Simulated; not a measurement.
# Tm2Si2Yb, PBE: a self-consistent calculation at fixed positions

Program: an electronic-structure code (development build), plane waves with its own PAW datasets. The cell is a known structure type with other elements put in, at an estimated volume. It was generated, and needn't be a real material.

## Input

Lengths are in Å, energies in eV and positions fractional. Keys for the starting density, mixing and convergence are left out.

```yaml
crystal:
  lattice:
    - [0.0, 4.34933471, 0.0]
    - [4.34933471, 0.0, 0.0]
    - [2.17466786, 2.17466786, -5.30451606]
  atoms:
    - { symbol: Tm, position: [0.75, 0.25, 0.5] }
    - { symbol: Tm, position: [0.25, 0.75, 0.5] }
    - { symbol: Si, position: [0.375, 0.375, 0.25] }
    - { symbol: Si, position: [0.625, 0.625, 0.75] }
    - { symbol: Yb, position: [0.0, 0.0, 0.0] }
kpoints:
  mp_grid: { grid: [5, 5, 4], shift: [0.0, 0.0, 0.0] }
magnetization:
  spin_polarized: true
scf:
  occupations: { method: fermi_dirac, width: 0.0127 }
hamiltonian:
  pseudopotentials: { kind: paw }
  xc: pbe
basis:
  ecutwfc: 420
```

## Result

- Free energy: -40888.5469 eV per cell, -8177.7094 eV per atom (its zero depends on the PAW datasets)
- Energy extrapolated to zero smearing: -40888.5436 eV per cell
- Valence electrons: 78
- k-points at the start of the run: 33
- Spin: collinear
- Total spin moment of the cell: about 2.9 μB

Electrons near each atom are the smooth valence density's integral over a sphere (radii in Å: Tm 1.40, Si 1.40, Yb 1.40). The spheres may overlap, only waves up to 11 Å⁻¹ are summed, and the values aren't ionic charges. The spin moments are the program's own, from other spheres that don't overlap.

| Atom | Electrons | Spin moment, μB |
|---|---|---|
| Tm 1 | 21.36 | 1.41 |
| Tm 2 | 21.36 | 1.41 |
| Si 3 | 3.69 | 0.03 |
| Si 4 | 3.69 | 0.03 |
| Yb 5 | 22.02 | -0.02 |

Long-wave Fourier components of the smooth valence density, as its integral over the cell times exp(-iG·r), in electrons:

| h k l | d, Å | Re | Im |
|---|---|---|---|
| 0 0 1 | 5.304 | -19.2 | 0.00 |
| 0 1 0 | 4.024 | 16.1 | 0.00 |
| 1 0 0 | 4.024 | 16.1 | 0.00 |
| 1 0 1 | 4.024 | 16.1 | 0.00 |
| 0 1 1 | 4.024 | 16.1 | 0.00 |
| 1 1 1 | 3.075 | -12.8 | 0.00 |
| 1 -1 0 | 3.075 | -12.8 | 0.00 |
| 0 1 2 | 2.744 | 16.8 | 0.00 |
| 0 1 -1 | 2.744 | 16.8 | 0.00 |
| 1 0 2 | 2.744 | 16.8 | 0.00 |
| 1 0 -1 | 2.744 | 16.8 | 0.00 |
| 1 1 0 | 2.661 | 44.2 | 0.00 |
| 1 1 2 | 2.661 | 44.2 | 0.00 |
| 1 -1 1 | 2.661 | 44.2 | 0.00 |

This state isn't known to be the ground state. An open f shell has many self-consistent states, and a run often ends in a higher one.
